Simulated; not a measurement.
# NbO3K, B3LYP5: a self-consistent calculation at fixed positions

Program: an electronic-structure code (development build), plane waves with its own PAW datasets. The cell matches entry 1531431 of the Crystallography Open Database, at 1.036 times its volume per atom.

## Input

Lengths are in Å, energies in eV and positions fractional. Keys for the starting density, mixing and convergence are left out.

```yaml
crystal:
  lattice:
    - [4.043752, 0.0, 0.0]
    - [0.0, 4.043752, 0.0]
    - [0.0, 0.0, 4.111552]
  atoms:
    - { symbol: Nb, position: [0.5, 0.5, 0.5] }
    - { symbol: O, position: [0.5, 0.5, 0.044] }
    - { symbol: K, position: [0.0, 0.0, 0.018] }
    - { symbol: O, position: [0.5, 0.0, 0.54] }
    - { symbol: O, position: [0.0, 0.5, 0.54] }
kpoints:
  mp_grid: { grid: [3, 3, 3], shift: [0, 0, 0] }
magnetization:
  spin_polarized: false
scf:
  occupations: { method: fermi_dirac }
hamiltonian:
  pseudopotentials: { kind: paw }
  xc: b3lyp5
basis:
  ecutwfc: 420
```

## Result

The hybrid ran on the mesh above. Its free energy and density were then corrected to a 5×5×5 mesh, by adding the change that a BLYP run showed between the two meshes.

- Free energy: -7812.6683 eV per cell, -1562.5337 eV per atom (its zero depends on the PAW datasets)
- Valence electrons: 40
- k-points at the start of the run: 6
- Spin: not polarised

Electrons near each atom are the smooth valence density's integral over a sphere (radii in Å: Nb 1.40, O 0.95, K 1.40). The spheres may overlap, only waves up to 11 Å⁻¹ are summed, and the values aren't ionic charges.

| Atom | Electrons |
|---|---|
| Nb 1 | 11.70 |
| O 2 | 5.77 |
| K 3 | 7.90 |
| O 4 | 5.76 |
| O 5 | 5.76 |

Long-wave Fourier components of the smooth valence density, as its integral over the cell times exp(-iG·r), in electrons:

| h k l | d, Å | Re | Im |
|---|---|---|---|
| 0 0 1 | 4.112 | -7.37 | 0.43 |
| 0 1 0 | 4.044 | -7.35 | 0.00 |
| 1 0 0 | 4.044 | -7.35 | 0.00 |
| 0 1 1 | 2.883 | 6.84 | 0.71 |
| 0 1 -1 | 2.883 | 6.84 | -0.71 |
| 1 0 1 | 2.883 | 6.84 | 0.71 |
| 1 0 -1 | 2.883 | 6.84 | -0.71 |
| 1 1 0 | 2.859 | 6.60 | 0.00 |
| 1 -1 0 | 2.859 | 6.60 | 0.00 |
| 1 1 1 | 2.348 | 9.71 | -3.33 |
| 1 1 -1 | 2.348 | 9.71 | 3.33 |
| 1 -1 1 | 2.348 | 9.71 | -3.33 |
| 1 -1 -1 | 2.348 | 9.71 | 3.33 |
| 0 0 2 | 2.056 | 15.2 | -5.47 |

This state isn't known to be the ground state.
